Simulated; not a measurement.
# C2Lu2, PBE: a self-consistent calculation at fixed positions

Program: an electronic-structure code (development build), plane waves with its own PAW datasets. The cell is a known structure type with other elements put in, at an estimated volume. It was generated, and needn't be a real material.

## Input

Lengths are in Å, energies in eV and positions fractional. Keys for the starting density, mixing and convergence are left out.

```yaml
crystal:
  lattice:
    - [-2.203347, 2.914789, 3.278715]
    - [4.406693, 0.0, 0.0]
    - [2.203347, 2.914789, -3.278715]
  atoms:
    - { symbol: C, position: [0.1269, 0.0, 0.1269] }
    - { symbol: C, position: [0.8731, 0.0, 0.8731] }
    - { symbol: Lu, position: [0.736, 0.236, 0.264] }
    - { symbol: Lu, position: [0.264, 0.764, 0.736] }
kpoints:
  mp_grid: { grid: [4, 5, 4], shift: [0.5, 0.5, 0.5] }
magnetization:
  spin_polarized: false
scf:
  occupations: { method: fermi_dirac, width: 0.0513 }
  lower_state_search: "off"
hamiltonian:
  pseudopotentials: { kind: paw }
  xc: pbe
basis:
  ecutwfc: 420
```

## Result

- Free energy: -29965.2329 eV per cell, -7491.3082 eV per atom (its zero depends on the PAW datasets)
- Energy extrapolated to zero smearing: -29965.2200 eV per cell
- Valence electrons: 58
- k-points at the start of the run: 26
- Spin: not polarised

Electrons near each atom are the smooth valence density's integral over a sphere (radii in Å: C 1.06, Lu 1.40). The spheres may overlap, only waves up to 11 Å⁻¹ are summed, and the values aren't ionic charges.

| Atom | Electrons |
|---|---|
| C 1 | 3.76 |
| C 2 | 3.76 |
| Lu 3 | 22.76 |
| Lu 4 | 22.76 |

Long-wave Fourier components of the smooth valence density, as its integral over the cell times exp(-iG·r), in electrons:

| h k l | d, Å | Re | Im |
|---|---|---|---|
| 0 0 1 | 4.357 | 0.73 | 0.00 |
| 1 0 0 | 4.357 | 0.73 | 0.00 |
| 0 1 0 | 3.658 | 8.94 | 0.00 |
| 1 -1 -1 | 3.658 | 8.94 | 0.00 |
| 0 1 1 | 3.515 | -33.5 | 0.00 |
| 1 -1 0 | 3.515 | -33.5 | 0.00 |
| 1 0 -1 | 3.279 | -30.3 | 0.00 |
| 1 0 1 | 2.915 | 33.2 | 0.00 |
| 0 1 -1 | 2.398 | 31.5 | 0.00 |
| 1 1 0 | 2.398 | 31.5 | 0.00 |
| 1 -1 -2 | 2.398 | 31.5 | 0.00 |
| 2 -1 -1 | 2.398 | 31.5 | 0.00 |
| 0 1 2 | 2.280 | 2.30 | 0.00 |
| 1 1 1 | 2.280 | 2.30 | 0.00 |

This state isn't known to be the ground state.
